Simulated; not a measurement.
# ITe, r2SCAN: a self-consistent calculation at fixed positions

Program: an electronic-structure code (development build), plane waves with its own PAW datasets. The cell is a known structure type with other elements put in, then strained and with its atoms displaced. It was generated, and needn't be a real material.

## Input

Lengths are in Å, energies in eV and positions fractional. Keys for the starting density, mixing and convergence are left out.

```yaml
crystal:
  lattice:
    - [0.119573, 3.881806, 3.953352]
    - [3.664843, 0.229999, 3.842926]
    - [3.638882, 3.74542, 0.25596]
  atoms:
    - { symbol: I, position: [0.237442, 0.284164, 0.267602] }
    - { symbol: Te, position: [0.001062, 0.942869, 0.960545] }
kpoints:
  mp_grid: { grid: [4, 4, 5], shift: [0.5, 0.5, 0.0] }
magnetization:
  spin_polarized: false
scf:
  occupations: { method: methfessel_paxton, width: 0.02 }
  lower_state_search: "off"
hamiltonian:
  pseudopotentials: { kind: paw }
  xc: r2scan
basis:
  ecutwfc: 500
```

## Result

- Free energy: -14521.7105 eV per cell, -7260.8553 eV per atom (its zero depends on the PAW datasets)
- Energy extrapolated to zero smearing: -14521.7105 eV per cell
- Valence electrons: 33
- k-points at the start of the run: 40
- Spin: not polarised

Electrons near each atom are the smooth valence density's integral over a sphere (radii in Å: I 1.40, Te 1.40). The spheres may overlap, only waves up to 11 Å⁻¹ are summed, and the values aren't ionic charges.

| Atom | Electrons |
|---|---|
| I 1 | 15.03 |
| Te 2 | 14.01 |

Long-wave Fourier components of the smooth valence density, as its integral over the cell times exp(-iG·r), in electrons:

| h k l | d, Å | Re | Im |
|---|---|---|---|
| 1 1 1 | 4.482 | 13.2 | 19.5 |
| 1 0 0 | 4.291 | 13.0 | -12.9 |
| 0 1 0 | 4.133 | 8.35 | -8.12 |
| 0 0 1 | 4.096 | 9.96 | -9.54 |
| 1 1 0 | 3.754 | -1.36 | 5.44 |
| 1 0 1 | 3.685 | -1.09 | 2.96 |
| 0 1 1 | 3.589 | -2.13 | 9.89 |
| 2 1 1 | 2.768 | 16.2 | 3.23 |
| 1 2 1 | 2.645 | 12.7 | 2.77 |
| 1 1 2 | 2.601 | 13.6 | 2.99 |
| 1 0 -1 | 2.547 | 16.2 | -0.37 |
| 1 -1 0 | 2.542 | 15.8 | -0.35 |
| 0 1 -1 | 2.511 | 16.6 | -0.01 |
| 2 2 1 | 2.345 | 1.25 | -1.38 |

This state isn't known to be the ground state.
